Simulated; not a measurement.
# Ag4Si2Se8K2, PBE: a self-consistent calculation at fixed positions

Program: an electronic-structure code (development build), plane waves with its own PAW datasets. The cell is a known structure type with other elements put in, then strained and with its atoms displaced. It was generated, and needn't be a real material.

## Input

Lengths are in Å, energies in eV and positions fractional. Keys for the starting density, mixing and convergence are left out.

```yaml
crystal:
  lattice:
    - [-7.742525, 0.004152, -0.020264]
    - [0.014868, 0.003908, 5.687776]
    - [0.002382, 9.413522, 2.850368]
  atoms:
    - { symbol: Ag, position: [0.754303, 0.800639, 0.225348] }
    - { symbol: Ag, position: [0.262239, 0.007978, 0.780294] }
    - { symbol: Si, position: [0.757146, 0.289261, 0.236926] }
    - { symbol: Si, position: [0.273116, 0.519177, 0.782998] }
    - { symbol: Se, position: [0.723958, 0.432462, 0.429409] }
    - { symbol: Se, position: [0.247559, 0.851203, 0.572332] }
    - { symbol: K, position: [0.734322, 0.842227, 0.626545] }
    - { symbol: K, position: [0.26043, 0.455083, 0.379512] }
    - { symbol: Se, position: [0.739628, 0.65667, 0.012467] }
    - { symbol: Se, position: [0.250108, 0.651176, 0.989542] }
    - { symbol: Ag, position: [0.989195, 0.381586, 0.994004] }
    - { symbol: Ag, position: [0.483326, 0.408081, 0.004795] }
    - { symbol: Se, position: [0.008856, 0.04208, 0.213115] }
    - { symbol: Se, position: [0.002499, 0.245664, 0.779972] }
    - { symbol: Se, position: [0.481368, 0.065454, 0.214136] }
    - { symbol: Se, position: [0.511511, 0.248372, 0.773508] }
kpoints:
  mp_grid: { grid: [3, 4, 2], shift: [0.5, 0.0, 0.5] }
magnetization:
  spin_polarized: false
scf:
  occupations: { method: fermi_dirac }
  lower_state_search: "off"
hamiltonian:
  pseudopotentials: { kind: paw }
  xc: pbe
basis:
  ecutwfc: 420
```

## Result

- Free energy: -78464.2272 eV per cell, -4904.0142 eV per atom (its zero depends on the PAW datasets)
- Energy extrapolated to zero smearing: -78464.0823 eV per cell
- Valence electrons: 230
- k-points at the start of the run: 12
- Spin: not polarised

Electrons near each atom are the smooth valence density's integral over a sphere (radii in Å: Ag 1.40, Si 1.40, Se 1.40, K 1.40). The spheres may overlap, only waves up to 11 Å⁻¹ are summed, and the values aren't ionic charges.

| Atom | Electrons |
|---|---|
| Ag 1 | 18.39 |
| Ag 2 | 18.48 |
| Si 3 | 3.32 |
| Si 4 | 3.39 |
| Se 5 | 15.10 |
| Se 6 | 15.05 |
| K 7 | 7.81 |
| K 8 | 7.81 |
| Se 9 | 15.14 |
| Se 10 | 15.35 |
| Ag 11 | 18.34 |
| Ag 12 | 18.50 |
| Se 13 | 15.13 |
| Se 14 | 15.06 |
| Se 15 | 15.08 |
| Se 16 | 15.10 |

Long-wave Fourier components of the smooth valence density, as its integral over the cell times exp(-iG·r), in electrons:

| h k l | d, Å | Re | Im |
|---|---|---|---|
| 0 0 1 | 9.412 | 46.6 | 0.52 |
| 1 0 0 | 7.742 | -5.54 | -2.55 |
| 1 0 1 | 5.982 | 42.0 | -1.81 |
| 1 0 -1 | 5.976 | -37.3 | -1.49 |
| 0 1 1 | 5.447 | -6.71 | -8.92 |
| 0 1 0 | 5.442 | -3.91 | -12.4 |
| 0 0 2 | 4.706 | -8.22 | -1.68 |
| 1 -1 -1 | 4.465 | 1.11 | 31.7 |
| 1 -1 0 | 4.464 | 9.22 | -20.2 |
| 1 1 1 | 4.445 | 6.04 | 17.3 |
| 1 1 0 | 4.441 | -0.65 | -20.2 |
| 0 1 2 | 4.217 | -51.1 | -5.74 |
| 0 1 -1 | 4.211 | -42.4 | -9.27 |
| 1 0 2 | 4.023 | 5.15 | 0.47 |

This state isn't known to be the ground state.
